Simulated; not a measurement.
# Cs2Co3S4, r2SCAN: a self-consistent calculation at fixed positions

Program: an electronic-structure code (development build), plane waves with its own PAW datasets. The cell is a crystal's, with a point defect. It was generated, and needn't be a real material.

## Input

Lengths are in Å, energies in eV and positions fractional. Keys for the starting density, mixing and convergence are left out.

```yaml
crystal:
  lattice:
    - [-3.089944, 5.347972, -0.073511]
    - [3.348284, 0.062094, 6.492548]
    - [3.319713, 5.483416, 0.064336]
  atoms:
    - { symbol: Cs, position: [0.348121, 0.712854, 0.644097] }
    - { symbol: Cs, position: [0.647427, 0.322446, 0.351964] }
    - { symbol: Co, position: [0.018915, 0.988459, 0.983911] }
    - { symbol: S, position: [0.2953, 0.255923, 0.053409] }
    - { symbol: S, position: [0.935874, 0.228253, 0.709337] }
    - { symbol: Co, position: [0.695431, 0.773097, 0.950689] }
    - { symbol: S, position: [0.03858, 0.763942, 0.29122] }
    - { symbol: Co, position: [0.985533, 0.002799, 0.533797] }
    - { symbol: S, position: [0.503393, 0.004999, 0.999754] }
kpoints:
  mp_grid: { grid: [4, 3, 4], shift: [0.0, 0.0, 0.5] }
magnetization:
  spin_polarized: false
scf:
  occupations: { method: cold, width: 0.0411 }
  lower_state_search: "off"
hamiltonian:
  pseudopotentials: { kind: paw }
  xc: r2scan
basis:
  ecutwfc: 500
```

## Result

- Free energy: -30387.7021 eV per cell, -3376.4113 eV per atom (its zero depends on the PAW datasets)
- Energy extrapolated to zero smearing: -30387.6991 eV per cell
- Valence electrons: 93
- k-points at the start of the run: 24
- Spin: not polarised

Electrons near each atom are the smooth valence density's integral over a sphere (radii in Å: Cs 1.40, Co 1.39, S 1.32). The spheres may overlap, only waves up to 11 Å⁻¹ are summed, and the values aren't ionic charges.

| Atom | Electrons |
|---|---|
| Cs 1 | 6.70 |
| Cs 2 | 6.70 |
| Co 3 | 16.41 |
| S 4 | 5.22 |
| S 5 | 5.42 |
| Co 6 | 16.50 |
| S 7 | 5.32 |
| Co 8 | 16.56 |
| S 9 | 5.39 |

Long-wave Fourier components of the smooth valence density, as its integral over the cell times exp(-iG·r), in electrons:

| h k l | d, Å | Re | Im |
|---|---|---|---|
| 0 1 0 | 6.419 | 35.2 | 11.8 |
| 1 0 1 | 5.412 | -9.46 | 9.88 |
| 0 1 1 | 5.215 | 2.70 | 17.5 |
| 0 0 1 | 5.076 | 13.9 | 7.78 |
| 1 -1 0 | 5.056 | 34.8 | 3.73 |
| 1 0 0 | 4.918 | 21.0 | 10.1 |
| 1 -1 1 | 4.144 | -0.48 | 7.62 |
| 1 1 1 | 4.131 | -16.7 | -0.42 |
| 0 2 1 | 3.466 | -3.06 | 6.33 |
| 1 -2 0 | 3.421 | 32.4 | -7.99 |
| 0 1 -1 | 3.345 | 10.9 | 4.80 |
| 1 1 0 | 3.295 | 16.5 | -1.25 |
| 0 2 0 | 3.209 | 2.48 | 6.45 |
| 1 -1 -1 | 3.200 | 25.4 | -4.27 |

This state isn't known to be the ground state.
